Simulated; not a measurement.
# CsHgPb3, PBE: a self-consistent calculation at fixed positions

Program: an electronic-structure code (development build), plane waves with its own PAW datasets. The cell is a known structure type with other elements put in, at an estimated volume. It was generated, and needn't be a real material.

## Input

Lengths are in Å, energies in eV and positions fractional. Keys for the starting density, mixing and convergence are left out.

```yaml
crystal:
  lattice:
    - [5.552624, 0.0, 0.0]
    - [0.0, 5.552624, 0.0]
    - [0.0, 0.0, 5.552624]
  atoms:
    - { symbol: Cs, position: [0.0, 0.0, 0.0] }
    - { symbol: Hg, position: [0.5, 0.5, 0.5] }
    - { symbol: Pb, position: [0.0, 0.5, 0.5] }
    - { symbol: Pb, position: [0.5, 0.0, 0.5] }
    - { symbol: Pb, position: [0.5, 0.5, 0.0] }
kpoints:
  mp_grid: { grid: [3, 3, 3], shift: [0.0, 0.0, 0.0] }
magnetization:
  spin_polarized: false
scf:
  occupations: { method: fermi_dirac }
  lower_state_search: "off"
hamiltonian:
  pseudopotentials: { kind: paw }
  xc: pbe
basis:
  ecutwfc: 420
```

## Result

- Free energy: -55201.5923 eV per cell, -11040.3185 eV per atom (its zero depends on the PAW datasets)
- Energy extrapolated to zero smearing: -55201.5054 eV per cell
- Valence electrons: 71
- k-points at the start of the run: 4
- Spin: not polarised

Electrons near each atom are the smooth valence density's integral over a sphere (radii in Å: Cs 1.40, Hg 1.40, Pb 1.40). The spheres may overlap, only waves up to 11 Å⁻¹ are summed, and the values aren't ionic charges.

| Atom | Electrons |
|---|---|
| Cs 1 | 6.71 |
| Hg 2 | 18.88 |
| Pb 3 | 12.03 |
| Pb 4 | 12.03 |
| Pb 5 | 12.03 |

Long-wave Fourier components of the smooth valence density, as its integral over the cell times exp(-iG·r), in electrons:

| h k l | d, Å | Re | Im |
|---|---|---|---|
| 0 0 1 | 5.553 | -22.2 | 0.00 |
| 0 1 0 | 5.553 | -22.2 | 0.00 |
| 1 0 0 | 5.553 | -22.2 | 0.00 |
| 0 1 1 | 3.926 | 10.1 | 0.00 |
| 0 1 -1 | 3.926 | 10.1 | 0.00 |
| 1 0 1 | 3.926 | 10.1 | 0.00 |
| 1 0 -1 | 3.926 | 10.1 | 0.00 |
| 1 1 0 | 3.926 | 10.1 | 0.00 |
| 1 -1 0 | 3.926 | 10.1 | 0.00 |
| 1 1 1 | 3.206 | 14.0 | 0.00 |
| 1 1 -1 | 3.206 | 14.0 | 0.00 |
| 1 -1 1 | 3.206 | 14.0 | 0.00 |
| 1 -1 -1 | 3.206 | 14.0 | 0.00 |
| 0 0 2 | 2.776 | 34.7 | 0.00 |

This state isn't known to be the ground state.
